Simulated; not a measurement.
# Ru2Si2Tm, PBE +U with spin-orbit coupling: a self-consistent calculation at fixed positions

Program: an electronic-structure code (development build), plane waves with its own PAW datasets. The cell is a crystal's, with a point defect. It was generated, and needn't be a real material.

## Input

Lengths are in Å, energies in eV and positions fractional. Keys for the starting density, mixing and convergence are left out.

```yaml
crystal:
  lattice:
    - [0.067949, 4.242041, 0.061626]
    - [4.00252, 0.067949, -0.007407]
    - [2.0437, 2.084564, -4.62841]
  atoms:
    - { symbol: Ru, position: [0.027339, 0.031194, 0.996496] }
    - { symbol: Si, position: [0.367096, 0.381043, 0.251724] }
    - { symbol: Si, position: [0.604125, 0.653982, 0.744254] }
    - { symbol: Tm, position: [0.761548, 0.271792, 0.513347] }
    - { symbol: Ru, position: [0.214158, 0.744186, 0.533136] }
kpoints:
  mp_grid: { grid: [5, 5, 4], shift: [0.5, 0.5, 0.5] }
magnetization:
  noncollinear: true
  spin_orbit: true
scf:
  occupations: { method: fermi_dirac, width: 0.0164 }
hamiltonian:
  pseudopotentials: { kind: paw_fr }
  xc: pbe
  hubbard:
    projectors: all-electron-ortho-atomic
    sites: [{ species: Ru, l: d, u: 4.51, j: 0.31 }]
basis:
  ecutwfc: 420
```

## Result

- Free energy: -25947.1738 eV per cell, -5189.4348 eV per atom (its zero depends on the PAW datasets)
- Energy extrapolated to zero smearing: -25947.1660 eV per cell
- Valence electrons: 63
- k-points at the start of the run: 50
- Spin: spinor wavefunctions, with every site's spin moment under 0.01 μB

Electrons near each atom are the smooth valence density's integral over a sphere (radii in Å: Ru 1.40, Si 1.40, Tm 1.40). The spheres may overlap, only waves up to 11 Å⁻¹ are summed, and the values aren't ionic charges.

| Atom | Electrons |
|---|---|
| Ru 1 | 14.81 |
| Si 2 | 3.83 |
| Si 3 | 4.20 |
| Tm 4 | 21.69 |
| Ru 5 | 15.64 |

Eigenvalues of the Hubbard occupation matrices (spin and orbital together):

- Ru 1 4d: 0.19 0.19 0.78 0.78 0.82 0.82 0.90 0.90 0.94 0.94
- Ru 5 4d: 0.66 0.66 0.69 0.69 0.75 0.75 0.83 0.83 0.87 0.87

Long-wave Fourier components of the smooth valence density, as the integral over the cell of the density times exp(-iG·r), in electrons:

| h k l | d, Å | Re | Im |
|---|---|---|---|
| 0 0 1 | 4.654 | -19.1 | 4.58 |
| 1 0 0 | 3.902 | 12.7 | 4.14 |
| 1 0 1 | 3.815 | 6.06 | -7.93 |
| 0 1 1 | 3.682 | 10.5 | 4.12 |
| 0 1 0 | 3.670 | 6.10 | -7.91 |
| 1 1 1 | 2.959 | -13.5 | 0.73 |
| 1 -1 0 | 2.863 | -13.3 | -2.14 |
| 1 0 -1 | 2.540 | 5.57 | -8.25 |
| 1 1 0 | 2.517 | 28.9 | -3.77 |
| 1 1 2 | 2.477 | 28.1 | -8.82 |
| 1 0 2 | 2.469 | 10.4 | 4.86 |
| 1 -1 -1 | 2.464 | 28.7 | 5.05 |
| 0 1 2 | 2.457 | 7.19 | -7.15 |
| 0 1 -1 | 2.447 | 11.0 | 4.43 |

A later search on this cell and these settings reached a lower state, so the state above isn't the ground state. An open f shell has many self-consistent states, and a run often ends in a higher one.
